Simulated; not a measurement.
# SrGe2Cd2, PBE: a self-consistent calculation at fixed positions

Program: an electronic-structure code (development build), plane waves with its own PAW datasets. The cell is strained, with displaced atoms. It was generated, and needn't be a real material.

## Input

Lengths are in Å, energies in eV and positions fractional. Keys for the starting density, mixing and convergence are left out.

```yaml
crystal:
  lattice:
    - [0.10396, 4.699002, -0.000292]
    - [4.590997, 0.10396, 0.065567]
    - [2.263866, 2.401853, -5.869807]
  atoms:
    - { symbol: Sr, position: [0.048387, 0.91255, 0.994398] }
    - { symbol: Ge, position: [0.451101, 0.437702, 0.200641] }
    - { symbol: Ge, position: [0.610144, 0.623704, 0.757745] }
    - { symbol: Cd, position: [0.760114, 0.288599, 0.46995] }
    - { symbol: Cd, position: [0.243262, 0.676967, 0.514735] }
kpoints:
  mp_grid: { grid: [4, 4, 3], shift: [0.5, 0.0, 0.0] }
magnetization:
  spin_polarized: false
scf:
  occupations: { method: fermi_dirac }
  lower_state_search: "off"
hamiltonian:
  pseudopotentials: { kind: paw }
  xc: pbe
basis:
  ecutwfc: 420
```

## Result

- Free energy: -28643.9418 eV per cell, -5728.7884 eV per atom (its zero depends on the PAW datasets)
- Energy extrapolated to zero smearing: -28643.9165 eV per cell
- Valence electrons: 78
- k-points at the start of the run: 24
- Spin: not polarised

Electrons near each atom are the smooth valence density's integral over a sphere (radii in Å: Sr 1.40, Ge 1.40, Cd 1.40). The spheres may overlap, only waves up to 11 Å⁻¹ are summed, and the values aren't ionic charges.

| Atom | Electrons |
|---|---|
| Sr 1 | 8.04 |
| Ge 2 | 12.94 |
| Ge 3 | 12.90 |
| Cd 4 | 18.81 |
| Cd 5 | 18.81 |

Long-wave Fourier components of the smooth valence density, as its integral over the cell times exp(-iG·r), in electrons:

| h k l | d, Å | Re | Im |
|---|---|---|---|
| 0 0 1 | 5.901 | -23.0 | -0.87 |
| 1 0 1 | 4.364 | -5.34 | -0.73 |
| 1 0 0 | 4.361 | -12.0 | 1.89 |
| 0 1 0 | 4.316 | -24.4 | 5.87 |
| 0 1 1 | 4.234 | -3.85 | 5.59 |
| 1 1 1 | 3.357 | -3.63 | -7.52 |
| 1 -1 0 | 3.210 | -3.53 | -0.53 |
| 0 1 -1 | 3.029 | 24.1 | 0.63 |
| 1 0 2 | 3.017 | 11.1 | -0.72 |
| 1 0 -1 | 3.014 | 4.96 | -3.18 |
| 0 0 2 | 2.950 | 12.5 | -1.91 |
| 0 1 2 | 2.945 | 13.1 | 3.03 |
| 1 1 0 | 2.943 | 36.9 | 0.10 |
| 1 1 2 | 2.893 | 27.3 | 6.69 |

This state isn't known to be the ground state.
